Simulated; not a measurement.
# Ir2P, a composed functional: a self-consistent calculation at fixed positions

Program: an electronic-structure code (development build), plane waves with its own PAW datasets. The cell is strained, with displaced atoms. It was generated, and needn't be a real material.

## Input

Lengths are in Å, energies in eV and positions fractional. Keys for the starting density, mixing and convergence are left out.

```yaml
crystal:
  lattice:
    - [-0.093822, 2.789494, 2.774979]
    - [2.869828, -0.152366, 2.833523]
    - [2.762108, 2.740316, -0.044645]
  atoms:
    - { symbol: Ir, position: [0.185141, 0.30726, 0.249392], spin: 1.0 }
    - { symbol: Ir, position: [0.731498, 0.781524, 0.680772], spin: 1.0 }
    - { symbol: P, position: [0.066212, 0.969465, 0.016196], spin: 0.0 }
kpoints:
  mp_grid: { grid: [3, 3, 3], shift: [0, 0, 0] }
magnetization:
  spin_polarized: true
scf:
  occupations: { method: cold, width: 0.2198 }
hamiltonian:
  pseudopotentials: { kind: paw }
  xc: { preset: r2scan0, exx: 0.196 }
basis:
  ecutwfc: 500
```

## Result

The hybrid ran on the mesh above. Its free energy and density were then corrected to a 5×5×6 mesh, by adding the change that an r2SCAN run showed between the two meshes.

- Free energy: -24650.7944 eV per cell, -8216.9315 eV per atom (its zero depends on the PAW datasets)
- Valence electrons: 39
- k-points at the start of the run: 14
- Spin: collinear
- Total spin moment of the cell: about 0.0 μB

Electrons near each atom are the smooth valence density's integral over a sphere (radii in Å: Ir 1.40, P 1.39). The spheres may overlap, only waves up to 11 Å⁻¹ are summed, and the values aren't ionic charges. The spin moments are the program's own, from other spheres that don't overlap.

| Atom | Electrons | Spin moment, μB |
|---|---|---|
| Ir 1 | 16.31 | 0.02 |
| Ir 2 | 16.34 | 0.01 |
| P 3 | 5.78 | 0.00 |

Long-wave Fourier components of the smooth valence density, as its integral over the cell times exp(-iG·r), in electrons:

| h k l | d, Å | Re | Im |
|---|---|---|---|
| 0 1 0 | 3.405 | 0.38 | 0.90 |
| 1 0 0 | 3.312 | 4.92 | 0.02 |
| 0 0 1 | 3.239 | -2.54 | -1.22 |
| 1 1 1 | 3.171 | 4.87 | 0.04 |
| 0 1 1 | 2.857 | -16.6 | 1.22 |
| 1 0 1 | 2.834 | -15.3 | -9.56 |
| 1 1 0 | 2.825 | -17.2 | -0.01 |
| 1 -1 0 | 2.087 | 10.6 | 5.89 |
| 0 1 -1 | 2.038 | 10.5 | -5.44 |
| 1 2 1 | 2.012 | 11.5 | -0.92 |
| 1 0 -1 | 2.006 | 10.9 | 0.33 |
| 2 1 1 | 1.966 | 10.0 | 4.73 |
| 1 1 2 | 1.945 | 9.34 | 4.00 |
| 1 -1 1 | 1.762 | -0.02 | -0.07 |

This state isn't known to be the ground state.
